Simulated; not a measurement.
# W4Zr2, PBE0: a self-consistent calculation at fixed positions

Program: an electronic-structure code (development build), plane waves with its own PAW datasets. The cell is strained, with displaced atoms. It was generated, and needn't be a real material.

## Input

Lengths are in Å, energies in eV and positions fractional. Keys for the starting density, mixing and convergence are left out.

```yaml
crystal:
  lattice:
    - [-0.010658, 3.717018, 3.785994]
    - [3.839098, -0.032709, 3.808045]
    - [3.848061, 3.748032, -0.041672]
  atoms:
    - { symbol: W, position: [0.635242, 0.616779, 0.623541], spin: 1.0 }
    - { symbol: W, position: [0.120893, 0.646233, 0.614209], spin: 1.0 }
    - { symbol: W, position: [0.613378, 0.647827, 0.130153], spin: 1.0 }
    - { symbol: W, position: [0.622381, 0.139423, 0.612783], spin: 1.0 }
    - { symbol: Zr, position: [0.018403, 0.982137, 0.999298], spin: 0.0 }
    - { symbol: Zr, position: [0.245948, 0.254252, 0.257818], spin: 0.0 }
kpoints:
  mp_grid: { grid: [4, 4, 4], shift: [0, 0, 0] }
magnetization:
  spin_polarized: true
scf:
  occupations: { method: methfessel_paxton, width: 0.2767 }
hamiltonian:
  pseudopotentials: { kind: paw }
  xc: pbe0
basis:
  ecutwfc: 420
```

## Result

- Free energy: -49905.0484 eV per cell, -8317.5081 eV per atom (its zero depends on the PAW datasets)
- Energy extrapolated to zero smearing: -49905.0504 eV per cell
- Valence electrons: 80
- k-points at the start of the run: 36
- Spin: collinear, with every site's spin moment under 0.01 μB

Electrons near each atom are the smooth valence density's integral over a sphere (radii in Å: W 1.40, Zr 1.40). The spheres may overlap, only waves up to 11 Å⁻¹ are summed, and the values aren't ionic charges.

| Atom | Electrons |
|---|---|
| W 1 | 12.67 |
| W 2 | 12.67 |
| W 3 | 12.65 |
| W 4 | 12.64 |
| Zr 5 | 9.96 |
| Zr 6 | 9.94 |

Long-wave Fourier components of the smooth valence density, as its integral over the cell times exp(-iG·r), in electrons:

| h k l | d, Å | Re | Im |
|---|---|---|---|
| 0 0 1 | 4.425 | -7.80 | 4.73 |
| 0 1 0 | 4.411 | -5.24 | 7.86 |
| 1 0 0 | 4.376 | -5.84 | 5.04 |
| 1 1 1 | 4.360 | -6.54 | -5.00 |
| 0 1 1 | 3.849 | 1.71 | 1.35 |
| 1 1 0 | 3.817 | 0.93 | -0.07 |
| 1 0 1 | 3.748 | -0.93 | -0.64 |
| 1 0 -1 | 2.717 | 10.3 | -1.53 |
| 1 2 1 | 2.704 | 9.96 | -2.21 |
| 0 1 -1 | 2.697 | 10.2 | 1.39 |
| 1 -1 0 | 2.686 | 9.96 | -1.94 |
| 1 1 2 | 2.685 | 10.2 | 1.01 |
| 2 1 1 | 2.652 | 9.95 | -0.28 |
| 0 1 2 | 2.320 | 12.3 | 10.9 |

This state isn't known to be the ground state.
